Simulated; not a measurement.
# Ir4Si4Pr2, r2SCAN: a self-consistent calculation at fixed positions

Program: an electronic-structure code (development build), plane waves with its own PAW datasets. The cell is a known structure type with other elements put in, at an estimated volume. It was generated, and needn't be a real material.

## Input

Lengths are in Å, energies in eV and positions fractional. Keys for the starting density, mixing and convergence are left out.

```yaml
crystal:
  lattice:
    - [4.16539561, 4.16539561, 0.0]
    - [6.24809341, 2.0826978, -5.05238425]
    - [2.0826978, 6.24809341, -5.05238425]
  atoms:
    - { symbol: Ir, position: [0.25, 0.5, 0.0] }
    - { symbol: Ir, position: [0.75, 0.0, 0.5] }
    - { symbol: Ir, position: [0.25, 0.0, 0.5] }
    - { symbol: Ir, position: [0.75, 0.5, 0.0] }
    - { symbol: Si, position: [0.2422, 0.1289, 0.1289] }
    - { symbol: Si, position: [0.7422, 0.6289, 0.6289] }
    - { symbol: Si, position: [0.2578, 0.3711, 0.3711] }
    - { symbol: Si, position: [0.7578, 0.8711, 0.8711] }
    - { symbol: Pr, position: [0.0, 0.0, 0.0] }
    - { symbol: Pr, position: [0.5, 0.5, 0.5] }
kpoints:
  mp_grid: { grid: [5, 4, 4], shift: [0.5, 0.5, 0.5] }
magnetization:
  spin_polarized: true
scf:
  occupations: { method: methfessel_paxton, width: 0.2616 }
hamiltonian:
  pseudopotentials: { kind: paw }
  xc: r2scan
basis:
  ecutwfc: 500
```

## Result

- Free energy: -64259.8897 eV per cell, -6425.9890 eV per atom (its zero depends on the PAW datasets)
- Energy extrapolated to zero smearing: -64259.8975 eV per cell
- Valence electrons: 110
- k-points at the start of the run: 26
- Spin: collinear
- Total spin moment of the cell: about 4.5 μB

Electrons near each atom are the smooth valence density's integral over a sphere (radii in Å: Ir 1.40, Si 1.40, Pr 1.40). The spheres may overlap, only waves up to 11 Å⁻¹ are summed, and the values aren't ionic charges. The spin moments are the program's own, from other spheres that don't overlap.

| Atom | Electrons | Spin moment, μB |
|---|---|---|
| Ir 1 | 16.24 | -0.02 |
| Ir 2 | 16.24 | -0.02 |
| Ir 3 | 16.24 | -0.02 |
| Ir 4 | 16.24 | -0.02 |
| Si 5 | 3.91 | 0.00 |
| Si 6 | 3.91 | 0.00 |
| Si 7 | 3.91 | 0.00 |
| Si 8 | 3.91 | 0.00 |
| Pr 9 | 10.44 | 2.17 |
| Pr 10 | 10.44 | 2.17 |

Long-wave Fourier components of the smooth valence density, as its integral over the cell times exp(-iG·r), in electrons:

| h k l | d, Å | Re | Im |
|---|---|---|---|
| 0 1 1 | 5.052 | -37.6 | 0.00 |
| 1 1 2 | 3.851 | 10.0 | 0.00 |
| 1 2 1 | 3.851 | 10.0 | 0.00 |
| 1 0 1 | 3.851 | 10.0 | 0.00 |
| 1 1 0 | 3.851 | 10.0 | 0.00 |
| 0 1 -1 | 2.945 | -24.4 | 0.00 |
| 2 2 2 | 2.945 | -24.4 | 0.00 |
| 1 0 -1 | 2.619 | 11.1 | 0.00 |
| 1 2 3 | 2.619 | 11.1 | 0.00 |
| 1 3 2 | 2.619 | 11.1 | 0.00 |
| 1 -1 0 | 2.619 | 11.1 | 0.00 |
| 2 3 3 | 2.545 | 41.5 | 0.00 |
| 0 0 2 | 2.545 | 41.5 | 0.00 |
| 0 2 0 | 2.545 | 41.5 | 0.00 |

This state isn't known to be the ground state. An open f shell has many self-consistent states, and a run often ends in a higher one.
